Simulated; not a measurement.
# Ba3V4O9, a composed functional: a self-consistent calculation at fixed positions

Program: an electronic-structure code (development build), plane waves with its own PAW datasets. The cell is a slab in vacuum. It was generated, and needn't be a real material.

## Input

Lengths are in Å, energies in eV and positions fractional. Keys for the starting density, mixing and convergence are left out.

```yaml
crystal:
  lattice:
    - [5.75193, 0.0, 0.0]
    - [2.859004, -4.970803, 0.0]
    - [0.0, 0.0, 23.77334172]
  atoms:
    - { symbol: Ba, position: [0.883675, 0.88134, 0.4490347] }
    - { symbol: Ba, position: [0.87816, 0.893739, 0.60730302] }
    - { symbol: Ba, position: [0.559894, 0.558864, 0.3576582] }
    - { symbol: V, position: [0.207125, 0.239077, 0.53489539] }
    - { symbol: V, position: [0.553151, 0.560294, 0.64245666] }
    - { symbol: V, position: [0.560106, 0.551343, 0.51816051] }
    - { symbol: V, position: [0.203519, 0.238193, 0.41335043] }
    - { symbol: O, position: [0.982169, 0.110986, 0.35872617] }
    - { symbol: O, position: [0.123229, 0.555435, 0.35754334] }
    - { symbol: O, position: [0.554363, 0.006193, 0.35918425] }
    - { symbol: O, position: [0.329067, 0.889286, 0.57931618] }
    - { symbol: O, position: [0.865245, 0.481728, 0.58151324] }
    - { symbol: O, position: [0.472792, 0.32328, 0.58058968] }
    - { symbol: O, position: [0.291331, 0.899275, 0.47372695] }
    - { symbol: O, position: [0.891801, 0.468616, 0.47684489] }
    - { symbol: O, position: [0.456099, 0.293162, 0.47375718] }
kpoints:
  mp_grid: { grid: [4, 4, 1], shift: [0.5, 0.0, 0.0] }
magnetization:
  spin_polarized: false
scf:
  occupations: { method: fermi_dirac, width: 0.0616 }
  lower_state_search: "off"
hamiltonian:
  pseudopotentials: { kind: paw }
  xc: { exchange: r2scan, correlation: pbesol }
efield:
  axis: 3
  dipole_correction: true
basis:
  ecutwfc: 500
```

## Result

- Free energy: -34739.5243 eV per cell, -2171.2203 eV per atom (its zero depends on the PAW datasets)
- Energy extrapolated to zero smearing: -34739.4606 eV per cell
- Valence electrons: 136
- k-points at the start of the run: 8
- Spin: not polarised

Electrons near each atom are the smooth valence density's integral over a sphere (radii in Å: Ba 1.40, V 1.40, O 0.95). The spheres may overlap, only waves up to 11 Å⁻¹ are summed, and the values aren't ionic charges.

| Atom | Electrons |
|---|---|
| Ba 1 | 7.51 |
| Ba 2 | 7.42 |
| Ba 3 | 7.39 |
| V 4 | 12.13 |
| V 5 | 11.78 |
| V 6 | 12.14 |
| V 7 | 11.89 |
| O 8 | 5.50 |
| O 9 | 5.51 |
| O 10 | 5.50 |
| O 11 | 5.64 |
| O 12 | 5.68 |
| O 13 | 5.66 |
| O 14 | 5.66 |
| O 15 | 5.73 |
| O 16 | 5.68 |

Long-wave Fourier components of the smooth valence density, as its integral over the cell times exp(-iG·r), in electrons:

| h k l | d, Å | Re | Im |
|---|---|---|---|
| 0 0 1 | 23.773 | -112 | -5.13 |
| 0 0 2 | 11.887 | 56.6 | 4.28 |
| 0 0 3 | 7.924 | -3.62 | 3.09 |
| 0 0 4 | 5.943 | -20.0 | -11.2 |
| 1 0 0 | 4.986 | -13.1 | -8.42 |
| 1 1 0 | 4.971 | -2.66 | -17.2 |
| 0 1 0 | 4.971 | -16.0 | -10.4 |
| 1 0 1 | 4.880 | 3.29 | 0.27 |
| 1 0 -1 | 4.880 | 16.6 | 18.3 |
| 1 1 1 | 4.866 | 9.47 | 23.9 |
| 1 1 -1 | 4.866 | 0.01 | 5.88 |
| 0 1 1 | 4.866 | 5.97 | 2.83 |
| 0 1 -1 | 4.866 | 19.4 | 19.1 |
| 0 0 5 | 4.755 | 12.6 | 12.7 |

This state isn't known to be the ground state.
